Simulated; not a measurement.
# Ce2Si2Ir2, PBE: a self-consistent calculation at fixed positions

Program: an electronic-structure code (development build), plane waves with its own PAW datasets. The cell is a known structure type with other elements put in, then strained and with its atoms displaced. It was generated, and needn't be a real material.

## Input

Lengths are in Å, energies in eV and positions fractional. Keys for the starting density, mixing and convergence are left out.

```yaml
crystal:
  lattice:
    - [4.245088, -0.010275, -0.002913]
    - [-0.010275, 4.234421, 0.016054]
    - [-0.004863, 0.026801, 7.079066]
  atoms:
    - { symbol: Ce, position: [0.224181, 0.248599, 0.668956] }
    - { symbol: Ce, position: [0.749793, 0.746068, 0.313134] }
    - { symbol: Si, position: [0.25858, 0.261656, 0.181305] }
    - { symbol: Si, position: [0.741667, 0.743135, 0.815632] }
    - { symbol: Ir, position: [0.751489, 0.262446, 0.999924] }
    - { symbol: Ir, position: [0.222298, 0.768643, 0.991324] }
kpoints:
  mp_grid: { grid: [4, 4, 3], shift: [0.5, 0.0, 0.5] }
magnetization:
  spin_polarized: false
scf:
  occupations: { method: fermi_dirac, width: 0.0159 }
  lower_state_search: "off"
hamiltonian:
  pseudopotentials: { kind: paw }
  xc: pbe
basis:
  ecutwfc: 420
```

## Result

- Free energy: -38298.0836 eV per cell, -6383.0139 eV per atom (its zero depends on the PAW datasets)
- Energy extrapolated to zero smearing: -38298.0747 eV per cell
- Valence electrons: 66
- k-points at the start of the run: 24
- Spin: not polarised

Electrons near each atom are the smooth valence density's integral over a sphere (radii in Å: Ce 1.40, Si 1.40, Ir 1.40). The spheres may overlap, only waves up to 11 Å⁻¹ are summed, and the values aren't ionic charges.

| Atom | Electrons |
|---|---|
| Ce 1 | 9.33 |
| Ce 2 | 9.36 |
| Si 3 | 3.67 |
| Si 4 | 3.73 |
| Ir 5 | 16.15 |
| Ir 6 | 16.14 |

Long-wave Fourier components of the smooth valence density, as its integral over the cell times exp(-iG·r), in electrons:

| h k l | d, Å | Re | Im |
|---|---|---|---|
| 0 0 1 | 7.079 | 24.7 | 0.38 |
| 1 0 0 | 4.245 | 3.29 | 0.29 |
| 0 1 0 | 4.234 | 0.13 | -0.04 |
| 0 1 1 | 3.646 | 7.55 | 0.84 |
| 1 0 -1 | 3.643 | -6.72 | -0.24 |
| 1 0 1 | 3.639 | 9.95 | 1.74 |
| 0 1 -1 | 3.622 | -6.70 | 0.21 |
| 0 0 2 | 3.539 | 13.2 | 0.40 |
| 1 -1 0 | 3.005 | -8.35 | -2.98 |
| 1 1 0 | 2.991 | 8.78 | -1.15 |
| 1 -1 -1 | 2.772 | -20.2 | -2.84 |
| 1 -1 1 | 2.760 | -21.0 | -4.23 |
| 1 1 1 | 2.759 | 21.5 | 0.81 |
| 1 1 -1 | 2.751 | 20.2 | -0.65 |

This state isn't known to be the ground state.
